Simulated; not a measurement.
# SrRuO3, HSE06: a self-consistent calculation at fixed positions

Program: an electronic-structure code (development build), plane waves with its own PAW datasets. The cell is a known structure type with other elements put in, then strained and with its atoms displaced. It was generated, and needn't be a real material.

## Input

Lengths are in Å, energies in eV and positions fractional. Keys for the starting density, mixing and convergence are left out.

```yaml
crystal:
  lattice:
    - [3.962339, -0.001664, 0.006354]
    - [-0.001664, 3.934126, -0.020564]
    - [0.006354, -0.020564, 3.952521]
  atoms:
    - { symbol: Sr, position: [0.499825, 0.49341, 0.496433] }
    - { symbol: Ru, position: [0.003791, 0.003331, 0.003289], spin: 2.0 }
    - { symbol: O, position: [0.495474, 0.998228, 0.994941] }
    - { symbol: O, position: [0.003386, 0.499911, 0.996874] }
    - { symbol: O, position: [0.999335, 0.993914, 0.499253] }
kpoints:
  mp_grid: { grid: [5, 5, 5], shift: [0, 0, 0] }
magnetization:
  spin_polarized: true
scf:
  occupations: { method: fermi_dirac }
hamiltonian:
  pseudopotentials: { kind: paw }
  xc: hse06
basis:
  ecutwfc: 420
```

## Result

- Free energy: -11130.2943 eV per cell, -2226.0589 eV per atom (its zero depends on the PAW datasets)
- Energy extrapolated to zero smearing: -11130.2834 eV per cell
- Valence electrons: 44
- k-points at the start of the run: 63
- Spin: collinear
- Total spin moment of the cell: about 2.0 μB

Electrons near each atom are the smooth valence density's integral over a sphere (radii in Å: Sr 1.40, Ru 1.40, O 0.95). The spheres may overlap, only waves up to 11 Å⁻¹ are summed, and the values aren't ionic charges. The spin moments are the program's own, from other spheres that don't overlap.

| Atom | Electrons | Spin moment, μB |
|---|---|---|
| Sr 1 | 8.01 | 0.00 |
| Ru 2 | 15.76 | 1.11 |
| O 3 | 5.76 | 0.17 |
| O 4 | 5.77 | 0.18 |
| O 5 | 5.76 | 0.18 |

Long-wave Fourier components of the smooth valence density, as the integral over the cell of the density times exp(-iG·r), in electrons:

| h k l | d, Å | Re | Im |
|---|---|---|---|
| 1 0 0 | 3.962 | 10.6 | -0.52 |
| 0 0 1 | 3.952 | 10.5 | -0.13 |
| 0 1 0 | 3.934 | 10.5 | -0.24 |
| 0 1 -1 | 2.803 | 8.77 | -0.07 |
| 1 0 1 | 2.803 | 8.76 | -0.61 |
| 1 0 -1 | 2.794 | 8.72 | -0.28 |
| 1 -1 0 | 2.793 | 8.72 | -0.32 |
| 1 1 0 | 2.791 | 8.70 | -0.12 |
| 0 1 1 | 2.774 | 8.63 | -0.19 |
| 1 -1 1 | 2.291 | -6.81 | -0.18 |
| 1 1 -1 | 2.285 | -6.78 | -0.26 |
| 1 1 1 | 2.274 | -6.74 | -1.09 |
| 1 -1 -1 | 2.271 | -6.72 | 0.66 |
| 2 0 0 | 1.981 | 16.8 | -0.19 |

This state isn't known to be the ground state.
